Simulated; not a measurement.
# CuSnNi2S4, PBEsol: a self-consistent calculation at fixed positions

Program: an electronic-structure code (development build), plane waves with its own PAW datasets. The cell is a known structure type with other elements put in, at an estimated volume. It was generated, and needn't be a real material.

## Input

Lengths are in Å, energies in eV and positions fractional. Keys for the starting density, mixing and convergence are left out.

```yaml
crystal:
  lattice:
    - [0.0, 5.41797002, 0.0]
    - [5.41797002, 0.0, 0.0]
    - [2.70898551, 2.70898551, -5.32122129]
  atoms:
    - { symbol: Cu, position: [0.0, 0.0, 0.0], spin: 1, spin_axis: [1.0, 0.0, 0.0] }
    - { symbol: Sn, position: [0.5, 0.5, 0.0] }
    - { symbol: Ni, position: [0.25, 0.75, 0.5], spin: 2, spin_axis: [-0.5, 0.86602, 0.0] }
    - { symbol: Ni, position: [0.75, 0.25, 0.5], spin: 2, spin_axis: [-0.49999, -0.86603, 0.0] }
    - { symbol: S, position: [0.377, 0.377, 0.736] }
    - { symbol: S, position: [0.623, 0.113, 0.264] }
    - { symbol: S, position: [0.887, 0.887, 0.736] }
    - { symbol: S, position: [0.113, 0.623, 0.264] }
kpoints:
  mp_grid: { grid: [4, 4, 4], shift: [0.0, 0.0, 0.5] }
magnetization:
  noncollinear: true
  spin_orbit: false
scf:
  occupations: { method: methfessel_paxton, width: 0.1542 }
hamiltonian:
  pseudopotentials: { kind: paw }
  xc: pbesol
basis:
  ecutwfc: 420
```

## Result

- Free energy: -27690.3075 eV per cell, -3461.2884 eV per atom (its zero depends on the PAW datasets)
- Energy extrapolated to zero smearing: -27690.3088 eV per cell
- Valence electrons: 93
- k-points at the start of the run: 12
- Spin: spinor wavefunctions
- Total spin moment of the cell: about (-2.2, 0.0, 0.0) μB

Electrons near each atom are the smooth valence density's integral over a sphere (radii in Å: Cu 1.40, Sn 1.40, Ni 1.38, S 1.32). The spheres may overlap, only waves up to 11 Å⁻¹ are summed, and the values aren't ionic charges. The spin moments are the program's own, under a smooth weight round each atom that overlaps its neighbours', so an atom can show some of a neighbour's spin and they needn't add up to the total.

| Atom | Electrons | Spin moment (x, y, z), μB |
|---|---|---|
| Cu 1 | 18.65 | -0.09, 0.00, 0.00 |
| Sn 2 | 12.46 | -0.01, 0.00, 0.00 |
| Ni 3 | 17.70 | -0.79, -0.01, 0.00 |
| Ni 4 | 17.70 | -0.79, -0.01, 0.00 |
| S 5 | 5.43 | -0.10, 0.00, 0.00 |
| S 6 | 5.43 | -0.10, 0.00, 0.00 |
| S 7 | 5.43 | -0.10, 0.00, 0.00 |
| S 8 | 5.43 | -0.10, 0.00, 0.00 |

Long-wave Fourier components of the smooth valence density, as its integral over the cell times exp(-iG·r), in electrons:

| h k l | d, Å | Re | Im |
|---|---|---|---|
| 0 0 1 | 5.321 | -5.57 | 0.00 |
| 0 1 1 | 4.828 | 6.44 | 0.00 |
| 1 0 1 | 4.828 | 6.44 | 0.00 |
| 0 1 0 | 4.828 | 6.44 | 0.00 |
| 1 0 0 | 4.828 | 6.44 | 0.00 |
| 1 -1 0 | 3.831 | -4.37 | 0.00 |
| 1 1 1 | 3.831 | -4.37 | 0.00 |
| 1 1 2 | 3.109 | 50.7 | -10.9 |
| 1 1 0 | 3.109 | 50.7 | 10.9 |
| 1 -1 1 | 3.109 | 50.7 | 10.9 |
| 1 -1 -1 | 3.109 | 50.7 | -10.9 |
| 0 1 2 | 2.968 | 6.27 | 0.00 |
| 0 1 -1 | 2.968 | 6.27 | 0.00 |
| 1 0 2 | 2.968 | 6.27 | 0.00 |

This state isn't known to be the ground state.
